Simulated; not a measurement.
# ThRu2, r2SCAN: a self-consistent calculation at fixed positions

Program: an electronic-structure code (development build), plane waves with its own PAW datasets. The cell is a known structure type with other elements put in, at an estimated volume. It was generated, and needn't be a real material.

## Input

Lengths are in Å, energies in eV and positions fractional. Keys for the starting density, mixing and convergence are left out.

```yaml
crystal:
  lattice:
    - [0.0, 4.202718, 0.0]
    - [4.202718, 0.0, 0.0]
    - [2.101359, 2.101359, -5.108161]
  atoms:
    - { symbol: Th, position: [0.0, 0.0, 0.0] }
    - { symbol: Ru, position: [0.75, 0.25, 0.5] }
    - { symbol: Ru, position: [0.25, 0.75, 0.5] }
kpoints:
  mp_grid: { grid: [5, 5, 4], shift: [0.5, 0.5, 0.5] }
magnetization:
  spin_polarized: false
scf:
  occupations: { method: fermi_dirac }
  lower_state_search: "off"
hamiltonian:
  pseudopotentials: { kind: paw }
  xc: r2scan
basis:
  ecutwfc: 500
```

## Result

- Free energy: -25022.6942 eV per cell, -8340.8981 eV per atom (its zero depends on the PAW datasets)
- Energy extrapolated to zero smearing: -25022.5815 eV per cell
- Valence electrons: 44
- k-points at the start of the run: 30
- Spin: not polarised

Electrons near each atom are the smooth valence density's integral over a sphere (radii in Å: Th 1.40, Ru 1.40). The spheres may overlap, only waves up to 11 Å⁻¹ are summed, and the values aren't ionic charges.

| Atom | Electrons |
|---|---|
| Th 1 | 8.37 |
| Ru 2 | 14.75 |
| Ru 3 | 14.75 |

Long-wave Fourier components of the smooth valence density, as its integral over the cell times exp(-iG·r), in electrons:

| h k l | d, Å | Re | Im |
|---|---|---|---|
| 0 0 1 | 5.108 | -19.1 | 0.00 |
| 0 1 0 | 3.887 | 5.74 | 0.00 |
| 0 1 1 | 3.887 | 5.74 | 0.00 |
| 1 0 0 | 3.887 | 5.74 | 0.00 |
| 1 0 1 | 3.887 | 5.74 | 0.00 |
| 1 1 1 | 2.972 | -15.3 | 0.00 |
| 1 -1 0 | 2.972 | -15.3 | 0.00 |
| 0 1 2 | 2.646 | 2.79 | 0.00 |
| 0 1 -1 | 2.646 | 2.79 | 0.00 |
| 1 0 2 | 2.646 | 2.79 | 0.00 |
| 1 0 -1 | 2.646 | 2.79 | 0.00 |
| 1 1 0 | 2.569 | 19.0 | 0.00 |
| 1 1 2 | 2.569 | 19.0 | 0.00 |
| 1 -1 1 | 2.569 | 19.0 | 0.00 |

This state isn't known to be the ground state.
